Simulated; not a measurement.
# CsCd4Sb3, PBE: a self-consistent calculation at fixed positions

Program: an electronic-structure code (development build), plane waves with its own PAW datasets. The cell is a known structure type with other elements put in, then strained and with its atoms displaced. It was generated, and needn't be a real material.

## Input

Lengths are in Å, energies in eV and positions fractional. Keys for the starting density, mixing and convergence are left out.

```yaml
crystal:
  lattice:
    - [4.657675, 0.021371, 0.037066]
    - [-2.31033, 4.057969, -0.003549]
    - [-2.220666, 1.393147, 12.916546]
  atoms:
    - { symbol: Cs, position: [0.515415, 0.488996, 0.505405] }
    - { symbol: Cd, position: [0.069527, 0.902022, 0.260042] }
    - { symbol: Cd, position: [0.921729, 0.074902, 0.738044] }
    - { symbol: Cd, position: [0.303189, 0.710377, 0.908678] }
    - { symbol: Cd, position: [0.71534, 0.3304, 0.087186] }
    - { symbol: Sb, position: [0.218324, 0.738054, 0.691653] }
    - { symbol: Sb, position: [0.771284, 0.232385, 0.310455] }
    - { symbol: Sb, position: [0.016858, 0.020711, 0.001589] }
kpoints:
  mp_grid: { grid: [5, 5, 2], shift: [0.0, 0.0, 0.5] }
magnetization:
  spin_polarized: false
scf:
  occupations: { method: fermi_dirac }
  lower_state_search: "off"
hamiltonian:
  pseudopotentials: { kind: paw }
  xc: pbe
basis:
  ecutwfc: 420
```

## Result

- Free energy: -58143.0930 eV per cell, -7267.8866 eV per atom (its zero depends on the PAW datasets)
- Energy extrapolated to zero smearing: -58143.0699 eV per cell
- Valence electrons: 134
- k-points at the start of the run: 25
- Spin: not polarised

Electrons near each atom are the smooth valence density's integral over a sphere (radii in Å: Cs 1.40, Cd 1.40, Sb 1.40). The spheres may overlap, only waves up to 11 Å⁻¹ are summed, and the values aren't ionic charges.

| Atom | Electrons |
|---|---|
| Cs 1 | 6.72 |
| Cd 2 | 18.77 |
| Cd 3 | 18.78 |
| Cd 4 | 18.70 |
| Cd 5 | 18.70 |
| Sb 6 | 13.26 |
| Sb 7 | 13.23 |
| Sb 8 | 13.18 |

Long-wave Fourier components of the smooth valence density, as its integral over the cell times exp(-iG·r), in electrons:

| h k l | d, Å | Re | Im |
|---|---|---|---|
| 0 0 1 | 12.929 | 25.9 | 0.61 |
| 0 0 2 | 6.464 | -19.6 | -0.49 |
| 0 0 3 | 4.309 | 29.9 | -0.24 |
| 0 1 0 | 4.043 | 22.0 | 1.73 |
| 1 0 0 | 4.043 | 29.4 | 0.69 |
| 1 -1 -1 | 4.001 | 24.7 | -1.14 |
| 0 1 1 | 3.988 | -15.8 | 0.91 |
| 1 0 -1 | 3.958 | -17.0 | -0.25 |
| 1 -1 0 | 3.950 | -14.0 | -1.70 |
| 1 0 1 | 3.767 | 25.8 | -2.21 |
| 0 1 -1 | 3.742 | 22.0 | -0.84 |
| 1 -1 -2 | 3.705 | 18.8 | 0.59 |
| 0 1 2 | 3.614 | -37.5 | 0.26 |
| 1 -1 1 | 3.588 | -38.9 | -1.21 |

This state isn't known to be the ground state.
